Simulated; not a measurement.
# Sb4Si3, r2SCAN: a self-consistent calculation at fixed positions

Program: an electronic-structure code (development build), plane waves with its own PAW datasets. The cell is a known structure type with other elements put in, then strained and with its atoms displaced. It was generated, and needn't be a real material.

## Input

Lengths are in Å, energies in eV and positions fractional. Keys for the starting density, mixing and convergence are left out.

```yaml
crystal:
  lattice:
    - [1.921824, 3.350106, 0.056387]
    - [-1.855405, 3.311759, 0.044971]
    - [0.013796, -2.036416, 11.704404]
  atoms:
    - { symbol: Sb, position: [0.128633, 0.158058, 0.428871] }
    - { symbol: Sb, position: [0.853208, 0.864958, 0.573288] }
    - { symbol: Sb, position: [0.281621, 0.302905, 0.859159] }
    - { symbol: Sb, position: [0.73744, 0.699776, 0.144894] }
    - { symbol: Si, position: [0.995657, 0.98092, 0.003657] }
    - { symbol: Si, position: [0.406906, 0.440763, 0.273921] }
    - { symbol: Si, position: [0.571148, 0.571601, 0.721811] }
kpoints:
  mp_grid: { grid: [5, 6, 2], shift: [0.0, 0.0, 0.0] }
magnetization:
  spin_polarized: false
scf:
  occupations: { method: fermi_dirac }
  lower_state_search: "off"
hamiltonian:
  pseudopotentials: { kind: paw }
  xc: r2scan
basis:
  ecutwfc: 500
```

## Result

- Free energy: -27910.5942 eV per cell, -3987.2277 eV per atom (its zero depends on the PAW datasets)
- Energy extrapolated to zero smearing: -27910.5582 eV per cell
- Valence electrons: 72
- k-points at the start of the run: 32
- Spin: not polarised

Electrons near each atom are the smooth valence density's integral over a sphere (radii in Å: Sb 1.40, Si 1.40). The spheres may overlap, only waves up to 11 Å⁻¹ are summed, and the values aren't ionic charges.

| Atom | Electrons |
|---|---|
| Sb 1 | 13.27 |
| Sb 2 | 13.29 |
| Sb 3 | 13.23 |
| Sb 4 | 13.28 |
| Si 5 | 3.27 |
| Si 6 | 3.30 |
| Si 7 | 3.27 |

Long-wave Fourier components of the smooth valence density, as its integral over the cell times exp(-iG·r), in electrons:

| h k l | d, Å | Re | Im |
|---|---|---|---|
| 0 0 1 | 11.734 | -5.42 | -0.15 |
| 0 0 2 | 5.867 | 7.43 | -0.34 |
| 0 0 3 | 3.911 | -20.1 | 0.77 |
| 1 0 0 | 3.305 | 8.73 | 0.75 |
| 1 1 -1 | 3.305 | 6.80 | 0.30 |
| 1 1 0 | 3.290 | -18.2 | 1.48 |
| 0 1 0 | 3.246 | 4.29 | -0.53 |
| 1 0 -1 | 3.244 | -18.0 | 0.63 |
| 0 1 -1 | 3.197 | -18.6 | 0.27 |
| 1 0 1 | 3.122 | -3.82 | -1.81 |
| 1 1 -2 | 3.083 | -4.45 | -0.26 |
| 0 1 1 | 3.065 | -5.72 | 1.19 |
| 1 1 1 | 3.046 | -17.9 | 1.62 |
| 1 0 -2 | 2.975 | -17.6 | 0.45 |

This state isn't known to be the ground state.
